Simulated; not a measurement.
# K2NaAlF6, PBE: a self-consistent calculation at fixed positions

Program: an electronic-structure code (development build), plane waves with its own PAW datasets. The cell is strained, with displaced atoms. It was generated, and needn't be a real material.

## Input

Lengths are in Å, energies in eV and positions fractional. Keys for the starting density, mixing and convergence are left out.

```yaml
crystal:
  lattice:
    - [-0.0068, 3.923057, 3.912504]
    - [4.120484, -0.137277, 4.042981]
    - [3.965854, 3.898905, 0.017352]
  atoms:
    - { symbol: K, position: [0.266694, 0.257049, 0.249281] }
    - { symbol: K, position: [0.765567, 0.732328, 0.740273] }
    - { symbol: Na, position: [0.471405, 0.533116, 0.51198] }
    - { symbol: Al, position: [0.986039, 0.985613, 0.00039] }
    - { symbol: F, position: [0.781922, 0.223958, 0.213645] }
    - { symbol: F, position: [0.224891, 0.764963, 0.225329] }
    - { symbol: F, position: [0.223638, 0.783561, 0.786859] }
    - { symbol: F, position: [0.790849, 0.214292, 0.761307] }
    - { symbol: F, position: [0.203928, 0.230606, 0.785138] }
    - { symbol: F, position: [0.780595, 0.786839, 0.229431] }
kpoints:
  mp_grid: { grid: [4, 4, 4], shift: [0.5, 0.0, 0.5] }
magnetization:
  spin_polarized: false
scf:
  occupations: { method: fermi_dirac }
  lower_state_search: "off"
hamiltonian:
  pseudopotentials: { kind: paw }
  xc: pbe
basis:
  ecutwfc: 420
```

## Result

- Free energy: -9963.6858 eV per cell, -996.3686 eV per atom (its zero depends on the PAW datasets)
- Energy extrapolated to zero smearing: -9963.6858 eV per cell
- Valence electrons: 72
- k-points at the start of the run: 32
- Spin: not polarised

Electrons near each atom are the smooth valence density's integral over a sphere (radii in Å: K 1.40, Na 1.40, Al 1.40, F 0.96). The spheres may overlap, only waves up to 11 Å⁻¹ are summed, and the values aren't ionic charges.

| Atom | Electrons |
|---|---|
| K 1 | 7.86 |
| K 2 | 7.86 |
| Na 3 | 8.57 |
| Al 4 | 6.01 |
| F 5 | 6.77 |
| F 6 | 6.78 |
| F 7 | 6.83 |
| F 8 | 6.80 |
| F 9 | 6.78 |
| F 10 | 6.85 |

Long-wave Fourier components of the smooth valence density, as the integral over the cell of the density times exp(-iG·r), in electrons:

| h k l | d, Å | Re | Im |
|---|---|---|---|
| 0 1 0 | 4.779 | -0.51 | 1.54 |
| 1 0 0 | 4.575 | 1.75 | -1.30 |
| 1 1 1 | 4.565 | 3.24 | 0.67 |
| 0 0 1 | 4.541 | -0.12 | 0.50 |
| 0 1 1 | 4.042 | 9.01 | -2.43 |
| 1 0 1 | 3.976 | 8.84 | 1.60 |
| 1 1 0 | 3.966 | 9.37 | 0.58 |
| 1 -1 0 | 2.892 | 6.67 | 3.40 |
| 1 2 1 | 2.883 | 7.19 | 1.13 |
| 0 1 -1 | 2.847 | 6.68 | -1.21 |
| 1 0 -1 | 2.781 | 6.99 | -1.32 |
| 1 1 2 | 2.780 | 6.86 | -2.73 |
| 2 1 1 | 2.770 | 7.24 | -1.35 |
| 0 2 1 | 2.488 | -5.64 | 3.44 |

This state isn't known to be the ground state.
